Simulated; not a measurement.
# Al2HgSe4, r2SCAN: a self-consistent calculation at fixed positions

Program: an electronic-structure code (development build), plane waves with its own PAW datasets. The cell is a known structure type with other elements put in, at an estimated volume, with no exact symmetry. It was generated, and needn't be a real material.

## Input

Lengths are in Å, energies in eV and positions fractional. Keys for the starting density, mixing and convergence are left out.

```yaml
crystal:
  lattice:
    - [0.05431008, 5.67852893, 0.11768129]
    - [5.69022563, 0.05431008, -0.00974911]
    - [2.88143926, 2.75570656, -5.33850208]
  atoms:
    - { symbol: Al, position: [0.754347, 0.253798, 0.493099] }
    - { symbol: Hg, position: [0.002067, 0.000103, 0.004646] }
    - { symbol: Se, position: [0.40335, 0.413529, 0.72367] }
    - { symbol: Se, position: [0.582326, 0.124274, 0.277957] }
    - { symbol: Se, position: [0.86762, 0.866856, 0.721551] }
    - { symbol: Se, position: [0.133703, 0.605061, 0.276205] }
    - { symbol: Al, position: [0.506431, 0.494357, 0.990021] }
kpoints:
  mp_grid: { grid: [4, 4, 4], shift: [0.0, 0.5, 0.0] }
magnetization:
  spin_polarized: false
scf:
  occupations: { method: fermi_dirac }
  lower_state_search: "off"
hamiltonian:
  pseudopotentials: { kind: paw }
  xc: r2scan
basis:
  ecutwfc: 500
```

## Result

- Free energy: -36826.7092 eV per cell, -5260.9585 eV per atom (its zero depends on the PAW datasets)
- Energy extrapolated to zero smearing: -36826.7092 eV per cell
- Valence electrons: 90
- k-points at the start of the run: 32
- Spin: not polarised

Electrons near each atom are the smooth valence density's integral over a sphere (radii in Å: Al 1.40, Hg 1.40, Se 1.40). The spheres may overlap, only waves up to 11 Å⁻¹ are summed, and the values aren't ionic charges.

| Atom | Electrons |
|---|---|
| Al 1 | 2.28 |
| Hg 2 | 18.64 |
| Se 3 | 15.21 |
| Se 4 | 15.22 |
| Se 5 | 15.21 |
| Se 6 | 15.17 |
| Al 7 | 2.33 |

Long-wave Fourier components of the smooth valence density, as its integral over the cell times exp(-iG·r), in electrons:

| h k l | d, Å | Re | Im |
|---|---|---|---|
| 0 0 1 | 5.389 | 7.40 | -0.45 |
| 1 0 0 | 5.109 | 10.3 | 0.26 |
| 0 1 1 | 5.040 | 11.1 | -0.92 |
| 0 1 0 | 5.023 | 11.4 | 0.29 |
| 1 0 1 | 4.938 | 10.1 | -1.55 |
| 1 1 1 | 4.057 | 15.8 | -0.80 |
| 1 -1 0 | 3.980 | 15.6 | -0.55 |
| 1 1 0 | 3.283 | 14.3 | 44.5 |
| 1 -1 -1 | 3.251 | 16.0 | -44.5 |
| 1 1 2 | 3.200 | 14.4 | -44.8 |
| 1 -1 1 | 3.154 | 12.4 | 43.4 |
| 1 0 -1 | 3.094 | 17.5 | -0.70 |
| 0 1 2 | 3.043 | 16.6 | -2.20 |
| 0 1 -1 | 3.032 | 15.9 | 1.57 |

This state isn't known to be the ground state.
